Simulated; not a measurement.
# Au2Zr6, r2SCAN: a self-consistent calculation at fixed positions

Program: an electronic-structure code (development build), plane waves with its own PAW datasets. The cell matches entry 1510331 of the Crystallography Open Database, at 1.030 times its volume per atom.

## Input

Lengths are in Å, energies in eV and positions fractional. Keys for the starting density, mixing and convergence are left out.

```yaml
crystal:
  lattice:
    - [5.540492, 0.0, 0.0]
    - [0.0, 5.540492, 0.0]
    - [0.0, 0.0, 5.540492]
  atoms:
    - { symbol: Au, position: [0.0, 0.0, 0.0] }
    - { symbol: Au, position: [0.5, 0.5, 0.5] }
    - { symbol: Zr, position: [0.25, 0.0, 0.5] }
    - { symbol: Zr, position: [0.5, 0.75, 0.0] }
    - { symbol: Zr, position: [0.75, 0.0, 0.5] }
    - { symbol: Zr, position: [0.5, 0.25, 0.0] }
    - { symbol: Zr, position: [0.0, 0.5, 0.75] }
    - { symbol: Zr, position: [0.0, 0.5, 0.25] }
kpoints:
  mp_grid: { grid: [3, 3, 3], shift: [0.5, 0.5, 0.5] }
magnetization:
  spin_polarized: false
scf:
  occupations: { method: fermi_dirac }
  lower_state_search: "off"
hamiltonian:
  pseudopotentials: { kind: paw }
  xc: r2scan
basis:
  ecutwfc: 500
```

## Result

- Free energy: -51500.4632 eV per cell, -6437.5579 eV per atom (its zero depends on the PAW datasets)
- Energy extrapolated to zero smearing: -51500.3571 eV per cell
- Valence electrons: 110
- k-points at the start of the run: 4
- Spin: not polarised

Electrons near each atom are the smooth valence density's integral over a sphere (radii in Å: Au 1.40, Zr 1.40). The spheres may overlap, only waves up to 11 Å⁻¹ are summed, and the values aren't ionic charges.

| Atom | Electrons |
|---|---|
| Au 1 | 17.96 |
| Au 2 | 17.96 |
| Zr 3 | 10.09 |
| Zr 4 | 10.09 |
| Zr 5 | 10.09 |
| Zr 6 | 10.09 |
| Zr 7 | 10.09 |
| Zr 8 | 10.09 |

Long-wave Fourier components of the smooth valence density, as its integral over the cell times exp(-iG·r), in electrons:

| h k l | d, Å | Re | Im |
|---|---|---|---|
| 0 1 1 | 3.918 | 12.9 | 0.00 |
| 0 1 -1 | 3.918 | 12.9 | 0.00 |
| 1 0 1 | 3.918 | 12.9 | 0.00 |
| 1 0 -1 | 3.918 | 12.9 | 0.00 |
| 1 1 0 | 3.918 | 12.9 | 0.00 |
| 1 -1 0 | 3.918 | 12.9 | 0.00 |
| 0 0 2 | 2.770 | 32.8 | 0.00 |
| 0 2 0 | 2.770 | 32.8 | 0.00 |
| 2 0 0 | 2.770 | 32.8 | 0.00 |
| 0 1 2 | 2.478 | 18.1 | 0.00 |
| 0 1 -2 | 2.478 | 18.1 | 0.00 |
| 0 2 1 | 2.478 | -18.1 | 0.00 |
| 0 2 -1 | 2.478 | -18.1 | 0.00 |
| 1 0 2 | 2.478 | -18.1 | 0.00 |

This state isn't known to be the ground state.
